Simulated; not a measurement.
# Pt2Sn2, a composed functional: a self-consistent calculation at fixed positions

Program: an electronic-structure code (development build), plane waves with its own PAW datasets. The cell is strained, with displaced atoms. It was generated, and needn't be a real material.

## Input

Lengths are in Å, energies in eV and positions fractional. Keys for the starting density, mixing and convergence are left out.

```yaml
crystal:
  lattice:
    - [4.103522, 0.07312, 0.039497]
    - [-1.988438, 3.465884, -0.013816]
    - [0.052393, 0.009086, 5.406876]
  atoms:
    - { symbol: Pt, position: [0.958286, 0.951619, 0.005544] }
    - { symbol: Pt, position: [0.969423, 0.976668, 0.514552] }
    - { symbol: Sn, position: [0.335051, 0.633425, 0.227856] }
    - { symbol: Sn, position: [0.682555, 0.368345, 0.721751] }
kpoints:
  mp_grid: { grid: [3, 3, 2], shift: [0, 0, 0] }
magnetization:
  spin_polarized: false
scf:
  occupations: { method: methfessel_paxton, width: 0.0103 }
hamiltonian:
  pseudopotentials: { kind: paw }
  xc: { preset: r2scan0, exx: 0.057 }
basis:
  ecutwfc: 500
```

## Result

The hybrid ran on the mesh above. Its free energy and density were then corrected to a 5×5×4 mesh, by adding the change that an r2SCAN run showed between the two meshes.

- Free energy: -37150.8778 eV per cell, -9287.7195 eV per atom (its zero depends on the PAW datasets)
- Valence electrons: 64
- k-points at the start of the run: 10
- Spin: not polarised

Electrons near each atom are the smooth valence density's integral over a sphere (radii in Å: Pt 1.40, Sn 1.40). The spheres may overlap, only waves up to 11 Å⁻¹ are summed, and the values aren't ionic charges.

| Atom | Electrons |
|---|---|
| Pt 1 | 17.30 |
| Pt 2 | 17.34 |
| Sn 3 | 12.39 |
| Sn 4 | 12.52 |

Long-wave Fourier components of the smooth valence density, as its integral over the cell times exp(-iG·r), in electrons:

| h k l | d, Å | Re | Im |
|---|---|---|---|
| 0 0 1 | 5.406 | -0.38 | 0.80 |
| 1 0 0 | 3.595 | 15.9 | 6.18 |
| 0 1 0 | 3.501 | 11.7 | 5.61 |
| 1 -1 0 | 3.485 | 18.3 | 0.36 |
| 1 0 1 | 3.019 | -14.5 | -0.10 |
| 1 0 -1 | 2.969 | 14.0 | -2.92 |
| 1 -1 1 | 2.949 | 15.0 | 1.31 |
| 0 1 1 | 2.942 | 11.5 | 4.11 |
| 0 1 -1 | 2.935 | -11.7 | 2.92 |
| 1 -1 -1 | 2.909 | -14.3 | 1.51 |
| 0 0 2 | 2.703 | 5.44 | -7.15 |
| 1 0 2 | 2.180 | 20.2 | 2.99 |
| 1 -1 2 | 2.151 | 17.7 | -0.87 |
| 0 1 2 | 2.143 | 21.1 | 3.66 |

This state isn't known to be the ground state.
